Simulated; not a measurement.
# S4IrHgCu2, PBE0: a self-consistent calculation at fixed positions

Program: an electronic-structure code (development build), plane waves with its own PAW datasets. The cell is a known structure type with other elements put in, at an estimated volume. It was generated, and needn't be a real material.

## Input

Lengths are in Å, energies in eV and positions fractional. Keys for the starting density, mixing and convergence are left out.

```yaml
crystal:
  lattice:
    - [0.0, 5.370636, 0.0]
    - [5.370636, 0.0, 0.0]
    - [2.685318, 2.685318, -5.159081]
  atoms:
    - { symbol: S, position: [0.4, 0.4, 0.7358] }
    - { symbol: S, position: [0.6, 0.1358, 0.2642] }
    - { symbol: S, position: [0.8642, 0.8642, 0.7358] }
    - { symbol: S, position: [0.1358, 0.6, 0.2642] }
    - { symbol: Ir, position: [0.5, 0.5, 0.0] }
    - { symbol: Hg, position: [0.0, 0.0, 0.0] }
    - { symbol: Cu, position: [0.75, 0.25, 0.5] }
    - { symbol: Cu, position: [0.25, 0.75, 0.5] }
kpoints:
  mp_grid: { grid: [2, 2, 2], shift: [0, 0, 0] }
magnetization:
  spin_polarized: false
scf:
  occupations: { method: fermi_dirac }
hamiltonian:
  pseudopotentials: { kind: paw }
  xc: pbe0
basis:
  ecutwfc: 420
```

## Result

The hybrid ran on the mesh above. Its free energy and density were then corrected to a 4×4×4 mesh, by adding the change that a PBE run showed between the two meshes.

- Free energy: -42607.9708 eV per cell, -5325.9963 eV per atom (its zero depends on the PAW datasets)
- Valence electrons: 99
- k-points at the start of the run: 4
- Spin: not polarised

Electrons near each atom are the smooth valence density's integral over a sphere (radii in Å: S 1.32, Ir 1.40, Hg 1.40, Cu 1.40). The spheres may overlap, only waves up to 11 Å⁻¹ are summed, and the values aren't ionic charges.

| Atom | Electrons |
|---|---|
| S 1 | 5.62 |
| S 2 | 5.62 |
| S 3 | 5.62 |
| S 4 | 5.62 |
| Ir 5 | 16.38 |
| Hg 6 | 18.82 |
| Cu 7 | 18.91 |
| Cu 8 | 18.91 |

Long-wave Fourier components of the smooth valence density, as its integral over the cell times exp(-iG·r), in electrons:

| h k l | d, Å | Re | Im |
|---|---|---|---|
| 0 0 1 | 5.159 | -5.32 | 0.00 |
| 0 1 0 | 4.764 | 1.49 | 0.00 |
| 0 1 1 | 4.764 | 1.49 | 0.00 |
| 1 0 0 | 4.764 | 1.49 | 0.00 |
| 1 0 1 | 4.764 | 1.49 | 0.00 |
| 1 1 1 | 3.798 | -5.25 | 0.00 |
| 1 -1 0 | 3.798 | -5.25 | 0.00 |
| 1 1 0 | 3.058 | 52.2 | 10.6 |
| 1 1 2 | 3.058 | 52.2 | -10.6 |
| 1 -1 1 | 3.058 | 52.2 | 10.6 |
| 1 -1 -1 | 3.058 | 52.2 | -10.6 |
| 0 1 2 | 2.896 | 3.48 | 0.00 |
| 0 1 -1 | 2.896 | 3.48 | 0.00 |
| 1 0 2 | 2.896 | 3.48 | 0.00 |

This state isn't known to be the ground state.
